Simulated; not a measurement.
# Ho3BCe, r2SCAN: a self-consistent calculation at fixed positions

Program: an electronic-structure code (development build), plane waves with its own PAW datasets. The cell is a known structure type with other elements put in, at an estimated volume. It was generated, and needn't be a real material.

## Input

Lengths are in Å, energies in eV and positions fractional. Keys for the starting density, mixing and convergence are left out.

```yaml
crystal:
  lattice:
    - [4.404532, 0.0, 0.0]
    - [0.0, 4.404532, 0.0]
    - [0.0, 0.0, 5.582724]
  atoms:
    - { symbol: Ho, position: [0.5, 0.5, 0.1201] }
    - { symbol: B, position: [0.5, 0.5, 0.68] }
    - { symbol: Ho, position: [0.0, 0.5, 0.5209] }
    - { symbol: Ho, position: [0.5, 0.0, 0.5209] }
    - { symbol: Ce, position: [0.0, 0.0, 0.0] }
kpoints:
  mp_grid: { grid: [4, 4, 3], shift: [0.0, 0.0, 0.0] }
magnetization:
  spin_polarized: false
scf:
  occupations: { method: fermi_dirac, width: 0.0501 }
  lower_state_search: "off"
hamiltonian:
  pseudopotentials: { kind: paw }
  xc: r2scan
basis:
  ecutwfc: 500
```

## Result

- Free energy: -40727.8833 eV per cell, -8145.5767 eV per atom (its zero depends on the PAW datasets)
- Energy extrapolated to zero smearing: -40727.7234 eV per cell
- Valence electrons: 78
- k-points at the start of the run: 12
- Spin: not polarised

Electrons near each atom are the smooth valence density's integral over a sphere (radii in Å: Ho 1.40, B 1.15, Ce 1.40). The spheres may overlap, only waves up to 11 Å⁻¹ are summed, and the values aren't ionic charges.

| Atom | Electrons |
|---|---|
| Ho 1 | 19.19 |
| B 2 | 2.88 |
| Ho 3 | 19.26 |
| Ho 4 | 19.26 |
| Ce 5 | 9.43 |

Long-wave Fourier components of the smooth valence density, as its integral over the cell times exp(-iG·r), in electrons:

| h k l | d, Å | Re | Im |
|---|---|---|---|
| 0 0 1 | 5.583 | -14.9 | -5.44 |
| 0 1 0 | 4.404 | -11.5 | 0.00 |
| 1 0 0 | 4.404 | -11.5 | 0.00 |
| 0 1 1 | 3.458 | -4.41 | 8.45 |
| 0 1 -1 | 3.458 | -4.41 | -8.45 |
| 1 0 1 | 3.458 | -4.41 | 8.45 |
| 1 0 -1 | 3.458 | -4.41 | -8.45 |
| 1 1 0 | 3.115 | -7.58 | 0.00 |
| 1 -1 0 | 3.115 | -7.58 | 0.00 |
| 0 0 2 | 2.791 | 28.7 | -20.5 |
| 1 1 1 | 2.720 | 37.3 | -10.8 |
| 1 1 -1 | 2.720 | 37.3 | 10.8 |
| 1 -1 1 | 2.720 | 37.3 | -10.8 |
| 1 -1 -1 | 2.720 | 37.3 | 10.8 |

A later search on this cell and these settings reached a state 56 meV per atom lower, so the state above isn't the ground state.
